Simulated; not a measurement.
# Sr2N2Bi2S4, r2SCAN: a self-consistent calculation at fixed positions

Program: an electronic-structure code (development build), plane waves with its own PAW datasets. The cell is a known structure type with other elements put in, at an estimated volume. It was generated, and needn't be a real material.

## Input

Lengths are in Å, energies in eV and positions fractional. Keys for the starting density, mixing and convergence are left out.

```yaml
crystal:
  lattice:
    - [4.097076, 0.0, 0.0]
    - [0.0, 4.097076, 0.0]
    - [0.0, 0.0, 13.875217]
  atoms:
    - { symbol: Sr, position: [0.25, 0.25, 0.1025] }
    - { symbol: Sr, position: [0.75, 0.75, 0.8975] }
    - { symbol: "N", position: [0.75, 0.25, 0.0] }
    - { symbol: "N", position: [0.25, 0.75, 0.0] }
    - { symbol: Bi, position: [0.25, 0.25, 0.6286] }
    - { symbol: Bi, position: [0.75, 0.75, 0.3714] }
    - { symbol: S, position: [0.25, 0.25, 0.379] }
    - { symbol: S, position: [0.75, 0.75, 0.621] }
    - { symbol: S, position: [0.25, 0.25, 0.811] }
    - { symbol: S, position: [0.75, 0.75, 0.189] }
kpoints:
  mp_grid: { grid: [5, 5, 2], shift: [0.5, 0.5, 0.0] }
magnetization:
  spin_polarized: false
scf:
  occupations: { method: fermi_dirac }
  lower_state_search: "off"
hamiltonian:
  pseudopotentials: { kind: paw }
  xc: r2scan
basis:
  ecutwfc: 500
```

## Result

- Free energy: -36327.0734 eV per cell, -3632.7073 eV per atom (its zero depends on the PAW datasets)
- Energy extrapolated to zero smearing: -36326.9380 eV per cell
- Valence electrons: 84
- k-points at the start of the run: 12
- Spin: not polarised

Electrons near each atom are the smooth valence density's integral over a sphere (radii in Å: Sr 1.40, N 1.02, Bi 1.40, S 1.32). The spheres may overlap, only waves up to 11 Å⁻¹ are summed, and the values aren't ionic charges.

| Atom | Electrons |
|---|---|
| Sr 1 | 8.15 |
| Sr 2 | 8.15 |
| N 3 | 4.45 |
| N 4 | 4.45 |
| Bi 5 | 12.62 |
| Bi 6 | 12.62 |
| S 7 | 5.23 |
| S 8 | 5.23 |
| S 9 | 5.27 |
| S 10 | 5.27 |

Long-wave Fourier components of the smooth valence density, as its integral over the cell times exp(-iG·r), in electrons:

| h k l | d, Å | Re | Im |
|---|---|---|---|
| 0 0 1 | 13.875 | 1.19 | 0.00 |
| 0 0 2 | 6.938 | 5.90 | 0.00 |
| 0 0 3 | 4.625 | 17.8 | 0.00 |
| 0 1 1 | 3.929 | 8.78 | 0.00 |
| 0 1 -1 | 3.929 | -8.78 | 0.00 |
| 1 0 1 | 3.929 | 8.78 | 0.00 |
| 1 0 -1 | 3.929 | -8.78 | 0.00 |
| 0 1 2 | 3.528 | -17.5 | 0.00 |
| 0 1 -2 | 3.528 | 17.5 | 0.00 |
| 1 0 2 | 3.528 | -17.5 | 0.00 |
| 1 0 -2 | 3.528 | 17.5 | 0.00 |
| 0 0 4 | 3.469 | -25.6 | 0.00 |
| 0 1 3 | 3.067 | -4.86 | 0.00 |
| 0 1 -3 | 3.067 | 4.86 | 0.00 |

This state isn't known to be the ground state.
